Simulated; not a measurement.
# Br3PbCs, r2SCAN: a self-consistent calculation at fixed positions

Program: an electronic-structure code (development build), plane waves with its own PAW datasets. The cell is strained, with displaced atoms. It was generated, and needn't be a real material.

## Input

Lengths are in Å, energies in eV and positions fractional. Keys for the starting density, mixing and convergence are left out.

```yaml
crystal:
  lattice:
    - [5.723971, -0.024801, -0.005686]
    - [-0.024801, 5.78216, -0.017006]
    - [-0.005686, -0.017006, 5.518256]
  atoms:
    - { symbol: Br, position: [0.990609, 0.456919, 0.523027] }
    - { symbol: Br, position: [0.498887, 0.957631, 0.481276] }
    - { symbol: Br, position: [0.532554, 0.534357, 0.01039] }
    - { symbol: Pb, position: [0.467868, 0.502345, 0.515943] }
    - { symbol: Cs, position: [0.007059, 0.045366, 0.990603] }
kpoints:
  mp_grid: { grid: [3, 3, 3], shift: [0.0, 0.0, 0.0] }
magnetization:
  spin_polarized: false
scf:
  occupations: { method: tetrahedron }
  lower_state_search: "off"
hamiltonian:
  pseudopotentials: { kind: paw }
  xc: r2scan
basis:
  ecutwfc: 500
```

## Result

- Free energy: -25992.3031 eV per cell, -5198.4606 eV per atom (its zero depends on the PAW datasets)
- Valence electrons: 44
- k-points at the start of the run: 14
- Spin: not polarised

Electrons near each atom are the smooth valence density's integral over a sphere (radii in Å: Br 1.40, Pb 1.40, Cs 1.40). The spheres may overlap, only waves up to 11 Å⁻¹ are summed, and the values aren't ionic charges.

| Atom | Electrons |
|---|---|
| Br 1 | 6.15 |
| Br 2 | 6.15 |
| Br 3 | 6.16 |
| Pb 4 | 11.99 |
| Cs 5 | 6.67 |

Long-wave Fourier components of the smooth valence density, as its integral over the cell times exp(-iG·r), in electrons:

| h k l | d, Å | Re | Im |
|---|---|---|---|
| 0 1 0 | 5.782 | -10.7 | -0.47 |
| 1 0 0 | 5.724 | -10.3 | -1.11 |
| 0 0 1 | 5.518 | -10.3 | 1.27 |
| 1 -1 0 | 4.085 | 9.77 | 5.29 |
| 1 1 0 | 4.050 | 9.40 | -4.14 |
| 0 1 -1 | 4.004 | 9.14 | 1.02 |
| 0 1 1 | 3.980 | 9.96 | -1.96 |
| 1 0 -1 | 3.977 | 9.34 | 1.58 |
| 1 0 1 | 3.969 | 9.75 | 3.07 |
| 1 -1 1 | 3.288 | 5.16 | -1.73 |
| 1 -1 -1 | 3.279 | 5.56 | -3.08 |
| 1 1 -1 | 3.274 | 4.94 | -2.74 |
| 1 1 1 | 3.256 | 4.62 | -1.32 |
| 0 2 0 | 2.891 | 16.6 | 0.04 |

This state isn't known to be the ground state.
